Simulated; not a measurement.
# CuSmO2, r2SCAN: a self-consistent calculation at fixed positions

Program: an electronic-structure code (development build), plane waves with its own PAW datasets. The cell is strained, with displaced atoms. It was generated, and needn't be a real material.

## Input

Lengths are in Å, energies in eV and positions fractional. Keys for the starting density, mixing and convergence are left out.

```yaml
crystal:
  lattice:
    - [1.822246, 3.1496, -0.001275]
    - [-1.821949, 3.149428, -0.00083]
    - [-0.000791, -2.101567, 5.663348]
  atoms:
    - { symbol: Cu, position: [0.993347, 0.032317, 0.01299] }
    - { symbol: Sm, position: [0.50056, 0.486159, 0.500582] }
    - { symbol: O, position: [0.113023, 0.118809, 0.317041] }
    - { symbol: O, position: [0.886425, 0.894515, 0.677842] }
kpoints:
  mp_grid: { grid: [6, 6, 3], shift: [0.5, 0.5, 0.5] }
magnetization:
  spin_polarized: false
scf:
  occupations: { method: fermi_dirac }
  lower_state_search: standard
hamiltonian:
  pseudopotentials: { kind: paw }
  xc: r2scan
basis:
  ecutwfc: 500
```

## Result

- Free energy: -16025.7375 eV per cell, -4006.4344 eV per atom (its zero depends on the PAW datasets)
- Energy extrapolated to zero smearing: -16025.6117 eV per cell
- Valence electrons: 47
- k-points at the start of the run: 54
- Spin: not polarised

Electrons near each atom are the smooth valence density's integral over a sphere (radii in Å: Cu 1.40, Sm 1.40, O 0.95). The spheres may overlap, only waves up to 11 Å⁻¹ are summed, and the values aren't ionic charges.

| Atom | Electrons |
|---|---|
| Cu 1 | 19.15 |
| Sm 2 | 13.76 |
| O 3 | 5.80 |
| O 4 | 5.73 |

Long-wave Fourier components of the smooth valence density, as its integral over the cell times exp(-iG·r), in electrons:

| h k l | d, Å | Re | Im |
|---|---|---|---|
| 0 0 1 | 5.663 | -0.37 | -1.44 |
| 1 0 0 | 3.101 | 12.8 | 0.66 |
| 0 1 0 | 3.101 | 12.6 | -4.04 |
| 1 1 -1 | 3.097 | 13.5 | -2.38 |
| 1 0 -1 | 2.958 | 25.3 | 1.74 |
| 0 1 -1 | 2.957 | 25.2 | -1.12 |
| 1 1 0 | 2.952 | 24.1 | -1.66 |
| 0 0 2 | 2.831 | 16.7 | -2.56 |
| 0 1 1 | 2.532 | 12.8 | -2.97 |
| 1 0 1 | 2.532 | 13.3 | -0.71 |
| 1 1 -2 | 2.531 | 13.7 | 1.18 |
| 1 0 -2 | 2.312 | -1.26 | 2.78 |
| 0 1 -2 | 2.312 | -0.95 | -0.56 |
| 1 1 1 | 2.309 | -1.13 | -3.39 |

This state isn't known to be the ground state.
